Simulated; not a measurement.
# NiSnS6, LDA +U: a self-consistent calculation at fixed positions

Program: an electronic-structure code (development build), plane waves with its own PAW datasets. The cell is a known structure type with other elements put in, then strained and with its atoms displaced. It was generated, and needn't be a real material.

## Input

Lengths are in Å, energies in eV and positions fractional. Keys for the starting density, mixing and convergence are left out.

```yaml
crystal:
  lattice:
    - [2.846157, 5.132309, -0.117395]
    - [-3.146023, 5.305437, -0.293743]
    - [-2.889035, 1.614814, 5.243574]
  atoms:
    - { symbol: Ni, position: [0.50993, 0.979319, 0.507609] }
    - { symbol: Sn, position: [0.002275, 0.011177, 0.978717] }
    - { symbol: S, position: [0.401306, 0.576054, 0.252398] }
    - { symbol: S, position: [0.008611, 0.168511, 0.264283] }
    - { symbol: S, position: [0.82453, 0.750895, 0.271751] }
    - { symbol: S, position: [0.569779, 0.441038, 0.772349] }
    - { symbol: S, position: [0.952613, 0.854033, 0.763906] }
    - { symbol: S, position: [0.185924, 0.242604, 0.727511] }
kpoints:
  mp_grid: { grid: [4, 4, 4], shift: [0.5, 0.0, 0.5] }
magnetization:
  spin_polarized: false
scf:
  occupations: { method: fermi_dirac }
  lower_state_search: "off"
hamiltonian:
  pseudopotentials: { kind: paw }
  xc: lda
  hubbard:
    projectors: all-electron-ortho-atomic
    sites: [{ species: Ni, l: d, u_eff: 2.47 }]
basis:
  ecutwfc: 420
```

## Result

- Free energy: -16861.2041 eV per cell, -2107.6505 eV per atom (its zero depends on the PAW datasets)
- Energy extrapolated to zero smearing: -16861.0687 eV per cell
- Valence electrons: 68
- k-points at the start of the run: 32
- Spin: not polarised

Electrons near each atom are the smooth valence density's integral over a sphere (radii in Å: Ni 1.38, Sn 1.40, S 1.32). The spheres may overlap, only waves up to 11 Å⁻¹ are summed, and the values aren't ionic charges.

| Atom | Electrons |
|---|---|
| Ni 1 | 17.05 |
| Sn 2 | 13.27 |
| S 3 | 5.08 |
| S 4 | 5.06 |
| S 5 | 4.99 |
| S 6 | 5.07 |
| S 7 | 5.44 |
| S 8 | 5.12 |

Eigenvalues of the Hubbard occupation matrices (for one spin):

- Ni 1 3d: 0.69 0.80 0.96 0.98 0.98

Long-wave Fourier components of the smooth valence density, as its integral over the cell times exp(-iG·r), in electrons:

| h k l | d, Å | Re | Im |
|---|---|---|---|
| 0 0 1 | 5.381 | -5.62 | 2.29 |
| 1 1 0 | 5.064 | -0.56 | -1.40 |
| 0 1 1 | 4.917 | -0.56 | 0.35 |
| 1 0 0 | 4.847 | -0.30 | 1.05 |
| 0 1 0 | 4.626 | 23.5 | 1.38 |
| 1 0 -1 | 4.272 | 23.0 | -0.64 |
| 1 1 1 | 4.228 | 24.1 | 0.99 |
| 1 1 -1 | 3.313 | 25.9 | 0.51 |
| 1 0 1 | 3.172 | 22.8 | -0.70 |
| 0 1 2 | 3.085 | 22.3 | 1.76 |
| 1 2 1 | 3.072 | 14.5 | 2.14 |
| 1 -1 -1 | 2.989 | 15.5 | -4.59 |
| 2 1 0 | 2.931 | 14.8 | -0.77 |
| 0 1 -1 | 2.873 | -8.44 | -4.03 |

This state isn't known to be the ground state.
